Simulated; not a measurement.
# F2Sr2Se2Cu2, r2SCAN +U: a self-consistent calculation at fixed positions

Program: an electronic-structure code (development build), plane waves with its own PAW datasets. The cell matches entry 1528748 of the Crystallography Open Database, at 1.035 times its volume per atom.

## Input

Lengths are in Å, energies in eV and positions fractional. Keys for the starting density, mixing and convergence are left out.

```yaml
crystal:
  lattice:
    - [4.11002719, 0.0, 0.0]
    - [0.0, 4.11002719, 0.0]
    - [0.0, 0.0, 8.94434171]
  atoms:
    - { symbol: F, position: [0.25, 0.75, 0.5] }
    - { symbol: F, position: [0.75, 0.25, 0.5] }
    - { symbol: Sr, position: [0.25, 0.25, 0.1601] }
    - { symbol: Sr, position: [0.75, 0.75, 0.8399] }
    - { symbol: Se, position: [0.25, 0.25, 0.6708] }
    - { symbol: Se, position: [0.75, 0.75, 0.3292] }
    - { symbol: Cu, position: [0.25, 0.75, 0.0], spin: 1.0 }
    - { symbol: Cu, position: [0.75, 0.25, 0.0], spin: -4.0 }
kpoints:
  mp_grid: { grid: [5, 5, 2], shift: [0.0, 0.0, 0.5] }
magnetization:
  spin_polarized: true
scf:
  occupations: { method: fermi_dirac }
  lower_state_search: "off"
hamiltonian:
  pseudopotentials: { kind: paw }
  xc: r2scan
  hubbard:
    projectors: all-electron-ortho-atomic
    sites: [{ species: Cu, l: d, u_eff: 5.48 }]
basis:
  ecutwfc: 500
```

## Result

- Free energy: -32940.9092 eV per cell, -4117.6137 eV per atom (its zero depends on the PAW datasets)
- Valence electrons: 104
- Spin: collinear
- Total spin moment of the cell: about -3.5 μB

Electrons near each atom are the smooth valence density's integral over a sphere (radii in Å: F 0.96, Sr 1.40, Se 1.40, Cu 1.40). The spheres may overlap, only waves up to 11 Å⁻¹ are summed, and the values aren't ionic charges. The spin moments are the program's own, from other spheres that don't overlap.

| Atom | Electrons | Spin moment, μB |
|---|---|---|
| F 1 | 6.58 | -0.38 |
| F 2 | 6.58 | -0.38 |
| Sr 3 | 8.36 | -0.03 |
| Sr 4 | 8.36 | -0.03 |
| Se 5 | 14.67 | -0.76 |
| Se 6 | 14.67 | -0.76 |
| Cu 7 | 18.77 | -0.06 |
| Cu 8 | 18.77 | -0.06 |

Long-wave Fourier components of the smooth valence density, as its integral over the cell times exp(-iG·r), in electrons:

| h k l | d, Å | Re | Im |
|---|---|---|---|
| 0 0 1 | 8.944 | 18.0 | 0.00 |
| 0 0 2 | 4.472 | 26.1 | 0.00 |
| 0 1 1 | 3.735 | 11.8 | 0.00 |
| 0 1 -1 | 3.735 | -11.8 | 0.00 |
| 1 0 1 | 3.735 | 11.8 | 0.00 |
| 1 0 -1 | 3.735 | -11.8 | 0.00 |
| 0 1 2 | 3.026 | -26.6 | 0.00 |
| 0 1 -2 | 3.026 | 26.6 | 0.00 |
| 1 0 2 | 3.026 | -26.6 | 0.00 |
| 1 0 -2 | 3.026 | 26.6 | 0.00 |
| 0 0 3 | 2.981 | 30.5 | 0.00 |
| 1 1 0 | 2.906 | 9.59 | 0.00 |
| 1 -1 0 | 2.906 | -9.59 | 0.00 |
| 1 1 1 | 2.764 | 22.9 | 0.00 |

This state isn't known to be the ground state.
